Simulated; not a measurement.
# Hf4Os8, PBE: a self-consistent calculation at fixed positions

Program: an electronic-structure code (development build), plane waves with its own PAW datasets. The cell is a known structure type with other elements put in, then strained and with its atoms displaced. It was generated, and needn't be a real material.

## Input

Lengths are in Å, energies in eV and positions fractional. Keys for the starting density, mixing and convergence are left out.

```yaml
crystal:
  lattice:
    - [5.033598, -0.020529, 0.004277]
    - [-2.534578, 4.253973, -0.0377]
    - [0.007032, -0.067517, 8.14695]
  atoms:
    - { symbol: Hf, position: [0.33297, 0.659267, 0.067972] }
    - { symbol: Hf, position: [0.667734, 0.340591, 0.568896] }
    - { symbol: Hf, position: [0.33266, 0.660163, 0.436901] }
    - { symbol: Hf, position: [0.659577, 0.336713, 0.942592] }
    - { symbol: Os, position: [0.832688, 0.666499, 0.247544] }
    - { symbol: Os, position: [0.160108, 0.839305, 0.750074] }
    - { symbol: Os, position: [0.343356, 0.185966, 0.247508] }
    - { symbol: Os, position: [0.176824, 0.343095, 0.756839] }
    - { symbol: Os, position: [0.829705, 0.166559, 0.246034] }
    - { symbol: Os, position: [0.667032, 0.837614, 0.75242] }
    - { symbol: Os, position: [0.994228, 0.992135, 0.00294] }
    - { symbol: Os, position: [0.996366, 0.996003, 0.499868] }
kpoints:
  mp_grid: { grid: [4, 4, 3], shift: [0.5, 0.0, 0.0] }
magnetization:
  spin_polarized: false
scf:
  occupations: { method: fermi_dirac }
  lower_state_search: "off"
hamiltonian:
  pseudopotentials: { kind: paw }
  xc: pbe
basis:
  ecutwfc: 420
```

## Result

- Free energy: -153961.8262 eV per cell, -12830.1522 eV per atom (its zero depends on the PAW datasets)
- Energy extrapolated to zero smearing: -153961.6742 eV per cell
- Valence electrons: 232
- k-points at the start of the run: 24
- Spin: not polarised

Electrons near each atom are the smooth valence density's integral over a sphere (radii in Å: Hf 1.40, Os 1.40). The spheres may overlap, only waves up to 11 Å⁻¹ are summed, and the values aren't ionic charges.

| Atom | Electrons |
|---|---|
| Hf 1 | 24.39 |
| Hf 2 | 24.32 |
| Hf 3 | 24.32 |
| Hf 4 | 24.38 |
| Os 5 | 15.80 |
| Os 6 | 15.69 |
| Os 7 | 15.71 |
| Os 8 | 15.69 |
| Os 9 | 15.69 |
| Os 10 | 15.70 |
| Os 11 | 15.77 |
| Os 12 | 15.62 |

Long-wave Fourier components of the smooth valence density, as its integral over the cell times exp(-iG·r), in electrons:

| h k l | d, Å | Re | Im |
|---|---|---|---|
| 0 0 1 | 8.146 | 2.07 | -0.97 |
| 1 -1 0 | 4.345 | -1.56 | -0.47 |
| 1 0 0 | 4.314 | -7.76 | 0.69 |
| 0 1 0 | 4.243 | -10.1 | 0.00 |
| 0 0 2 | 4.073 | 10.3 | -3.30 |
| 1 -1 1 | 3.850 | 9.90 | -0.12 |
| 1 0 -1 | 3.823 | 6.41 | -0.12 |
| 1 -1 -1 | 3.818 | -8.36 | -0.87 |
| 1 0 1 | 3.801 | -7.96 | 0.78 |
| 0 1 -1 | 3.789 | -6.58 | -2.66 |
| 0 1 1 | 3.738 | 6.71 | 0.26 |
| 1 -1 2 | 2.986 | -15.3 | 0.66 |
| 1 0 -2 | 2.972 | -16.4 | 0.04 |
| 0 1 -2 | 2.963 | -14.7 | -0.40 |

This state isn't known to be the ground state.
